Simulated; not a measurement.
# SnTiPt, PBEsol: a self-consistent calculation at fixed positions

Program: an electronic-structure code (development build), plane waves with its own PAW datasets. The cell matches entry 1522660 of the Crystallography Open Database, at 1.042 times its volume per atom.

## Input

Lengths are in Å, energies in eV and positions fractional. Keys for the starting density, mixing and convergence are left out.

```yaml
crystal:
  lattice:
    - [0.0, 3.122375, 3.122375]
    - [3.122375, 0.0, 3.122375]
    - [3.122375, 3.122375, 0.0]
  atoms:
    - { symbol: Sn, position: [0.5, 0.5, 0.5] }
    - { symbol: Ti, position: [0.0, 0.0, 0.0] }
    - { symbol: Pt, position: [0.25, 0.25, 0.25] }
kpoints:
  mp_grid: { grid: [5, 5, 5], shift: [0.0, 0.0, 0.0] }
magnetization:
  spin_polarized: false
scf:
  occupations: { method: fermi_dirac }
  lower_state_search: "off"
hamiltonian:
  pseudopotentials: { kind: paw }
  xc: pbesol
basis:
  ecutwfc: 420
```

## Result

- Free energy: -20809.9935 eV per cell, -6936.6645 eV per atom (its zero depends on the PAW datasets)
- Energy extrapolated to zero smearing: -20809.9918 eV per cell
- Valence electrons: 44
- k-points at the start of the run: 10
- Spin: not polarised

Electrons near each atom are the smooth valence density's integral over a sphere (radii in Å: Sn 1.40, Ti 1.40, Pt 1.40). The spheres may overlap, only waves up to 11 Å⁻¹ are summed, and the values aren't ionic charges.

| Atom | Electrons |
|---|---|
| Sn 1 | 12.44 |
| Ti 2 | 10.78 |
| Pt 3 | 17.22 |

Long-wave Fourier components of the smooth valence density, as the integral over the cell of the density times exp(-iG·r), in electrons:

| h k l | d, Å | Re | Im |
|---|---|---|---|
| 1 1 1 | 3.605 | -1.15 | 12.6 |
| 0 0 1 | 3.605 | -1.15 | -12.6 |
| 0 1 0 | 3.605 | -1.15 | -12.6 |
| 1 0 0 | 3.605 | -1.15 | -12.6 |
| 0 1 1 | 3.122 | 4.63 | 0.00 |
| 1 0 1 | 3.122 | 4.63 | 0.00 |
| 1 1 0 | 3.122 | 4.63 | 0.00 |
| 1 1 2 | 2.208 | 18.7 | 0.00 |
| 1 2 1 | 2.208 | 18.7 | 0.00 |
| 1 -1 0 | 2.208 | 18.7 | 0.00 |
| 2 1 1 | 2.208 | 18.7 | 0.00 |
| 0 1 -1 | 2.208 | 18.7 | 0.00 |
| 1 0 -1 | 2.208 | 18.7 | 0.00 |
| 1 2 2 | 1.883 | -0.35 | -5.54 |

This state isn't known to be the ground state.
